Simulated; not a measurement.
# Se6B2Tl2, a composed functional: a self-consistent calculation at fixed positions

Program: an electronic-structure code (development build), plane waves with its own PAW datasets. The cell is strained, with displaced atoms. It was generated, and needn't be a real material.

## Input

Lengths are in Å, energies in eV and positions fractional. Keys for the starting density, mixing and convergence are left out.

```yaml
crystal:
  lattice:
    - [-2.916912, 0.081274, 6.409458]
    - [6.267956, 0.01593, -0.022636]
    - [1.691163, 6.246015, 3.276873]
  atoms:
    - { symbol: Se, position: [0.073766, 0.099394, 0.863416] }
    - { symbol: Se, position: [0.945246, 0.477134, 0.123419] }
    - { symbol: B, position: [0.718201, 0.806227, 0.047929] }
    - { symbol: B, position: [0.773704, 0.357942, 0.943107] }
    - { symbol: Se, position: [0.521138, 0.965176, 0.10485] }
    - { symbol: Se, position: [0.618162, 0.563765, 0.88679] }
    - { symbol: Se, position: [0.695176, 0.58824, 0.332308] }
    - { symbol: Se, position: [0.028075, 0.414584, 0.660956] }
    - { symbol: Tl, position: [0.115321, 0.084966, 0.344718] }
    - { symbol: Tl, position: [0.464869, 0.922883, 0.655751] }
kpoints:
  mp_grid: { grid: [3, 4, 3], shift: [0.0, 0.0, 0.5] }
magnetization:
  spin_polarized: false
scf:
  occupations: { method: fermi_dirac }
  lower_state_search: "off"
hamiltonian:
  pseudopotentials: { kind: paw }
  xc: { exchange: { pbe: 0.83, slater: 0.17 }, correlation: pbesol }
basis:
  ecutwfc: 420
```

## Result

- Free energy: -55825.0070 eV per cell, -5582.5007 eV per atom (its zero depends on the PAW datasets)
- Energy extrapolated to zero smearing: -55825.0053 eV per cell
- Valence electrons: 128
- k-points at the start of the run: 19
- Spin: not polarised

Electrons near each atom are the smooth valence density's integral over a sphere (radii in Å: Se 1.40, B 1.15, Tl 1.40). The spheres may overlap, only waves up to 11 Å⁻¹ are summed, and the values aren't ionic charges.

| Atom | Electrons |
|---|---|
| Se 1 | 15.07 |
| Se 2 | 15.02 |
| B 3 | 2.90 |
| B 4 | 2.93 |
| Se 5 | 15.22 |
| Se 6 | 15.13 |
| Se 7 | 15.03 |
| Se 8 | 15.06 |
| Tl 9 | 11.12 |
| Tl 10 | 11.12 |

Long-wave Fourier components of the smooth valence density, as its integral over the cell times exp(-iG·r), in electrons:

| h k l | d, Å | Re | Im |
|---|---|---|---|
| 0 0 1 | 6.196 | 19.8 | 1.24 |
| 1 0 1 | 5.749 | 7.59 | 15.5 |
| 1 0 0 | 5.622 | 8.06 | 16.0 |
| 1 -1 0 | 5.561 | 0.66 | 0.83 |
| 0 1 1 | 5.206 | 8.47 | 1.66 |
| 0 1 0 | 5.144 | -8.09 | -1.53 |
| 1 -1 1 | 4.155 | -15.5 | 0.09 |
| 1 -1 -1 | 4.122 | 13.5 | -2.21 |
| 1 1 1 | 3.576 | 1.57 | 2.90 |
| 1 0 2 | 3.514 | -13.6 | 3.90 |
| 1 0 -1 | 3.428 | -15.2 | 5.07 |
| 0 1 2 | 3.369 | 4.68 | 0.63 |
| 2 -1 1 | 3.365 | -14.8 | -11.0 |
| 2 -1 0 | 3.330 | 14.2 | 8.73 |

This state isn't known to be the ground state.
